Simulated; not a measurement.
# P2O8Sm2, a composed functional: a self-consistent calculation at fixed positions

Program: an electronic-structure code (development build), plane waves with its own PAW datasets. The cell is a known structure type with other elements put in, then strained and with its atoms displaced. It was generated, and needn't be a real material.

## Input

Lengths are in Å, energies in eV and positions fractional. Keys for the starting density, mixing and convergence are left out.

```yaml
crystal:
  lattice:
    - [-3.400735, 3.400561, 2.977574]
    - [3.404532, -3.402439, 2.98404]
    - [3.40368, 3.405383, -2.979713]
  atoms:
    - { symbol: P, position: [0.637371, 0.369646, 0.265187] }
    - { symbol: P, position: [0.348264, 0.623916, 0.753497] }
    - { symbol: O, position: [0.312765, 0.22321, 0.067663] }
    - { symbol: O, position: [0.216498, 0.646071, 0.953029] }
    - { symbol: O, position: [0.640492, 0.228918, 0.451322] }
    - { symbol: O, position: [0.276298, 0.303709, 0.560598] }
    - { symbol: O, position: [0.719945, 0.777847, 0.939026] }
    - { symbol: O, position: [0.761405, 0.672675, 0.413157] }
    - { symbol: O, position: [0.349796, 0.793075, 0.553078] }
    - { symbol: O, position: [0.814406, 0.345923, 0.066929] }
    - { symbol: Sm, position: [0.915364, 0.135234, 0.743904] }
    - { symbol: Sm, position: [0.136827, 0.899697, 0.233383] }
kpoints:
  mp_grid: { grid: [4, 4, 4], shift: [0.5, 0.5, 0.5] }
magnetization:
  spin_polarized: false
scf:
  occupations: { method: fermi_dirac }
  lower_state_search: standard
hamiltonian:
  pseudopotentials: { kind: paw }
  xc: { exchange: r2scan, correlation: pbesol }
basis:
  ecutwfc: 500
```

## Result

- Free energy: -22623.1860 eV per cell, -1885.2655 eV per atom (its zero depends on the PAW datasets)
- Energy extrapolated to zero smearing: -22622.9343 eV per cell
- Valence electrons: 90
- k-points at the start of the run: 32
- Spin: not polarised

Electrons near each atom are the smooth valence density's integral over a sphere (radii in Å: P 1.39, O 0.95, Sm 1.40). The spheres may overlap, only waves up to 11 Å⁻¹ are summed, and the values aren't ionic charges.

| Atom | Electrons |
|---|---|
| P 1 | 10.33 |
| P 2 | 8.11 |
| O 3 | 6.06 |
| O 4 | 6.03 |
| O 5 | 6.07 |
| O 6 | 5.91 |
| O 7 | 5.85 |
| O 8 | 6.15 |
| O 9 | 5.82 |
| O 10 | 5.82 |
| Sm 11 | 13.79 |
| Sm 12 | 14.02 |

Long-wave Fourier components of the smooth valence density, as its integral over the cell times exp(-iG·r), in electrons:

| h k l | d, Å | Re | Im |
|---|---|---|---|
| 0 0 1 | 4.815 | 0.73 | -1.52 |
| 1 -1 0 | 4.811 | 2.18 | -2.91 |
| 0 1 0 | 4.488 | 6.46 | -2.63 |
| 0 1 -1 | 4.486 | -6.97 | 2.64 |
| 1 0 0 | 4.483 | 7.19 | -3.03 |
| 1 0 -1 | 4.482 | 10.8 | -2.92 |
| 1 -1 -1 | 3.404 | 28.1 | 0.49 |
| 1 -1 1 | 3.403 | -28.6 | 2.47 |
| 1 1 -1 | 2.981 | 0.11 | -0.17 |
| 0 1 1 | 2.713 | 2.60 | 1.32 |
| 1 -2 0 | 2.712 | 1.10 | -0.07 |
| 1 0 1 | 2.712 | 3.25 | 0.63 |
| 0 1 -2 | 2.712 | -1.96 | 3.55 |
| 1 -2 1 | 2.712 | -1.76 | -4.72 |

This state isn't known to be the ground state.
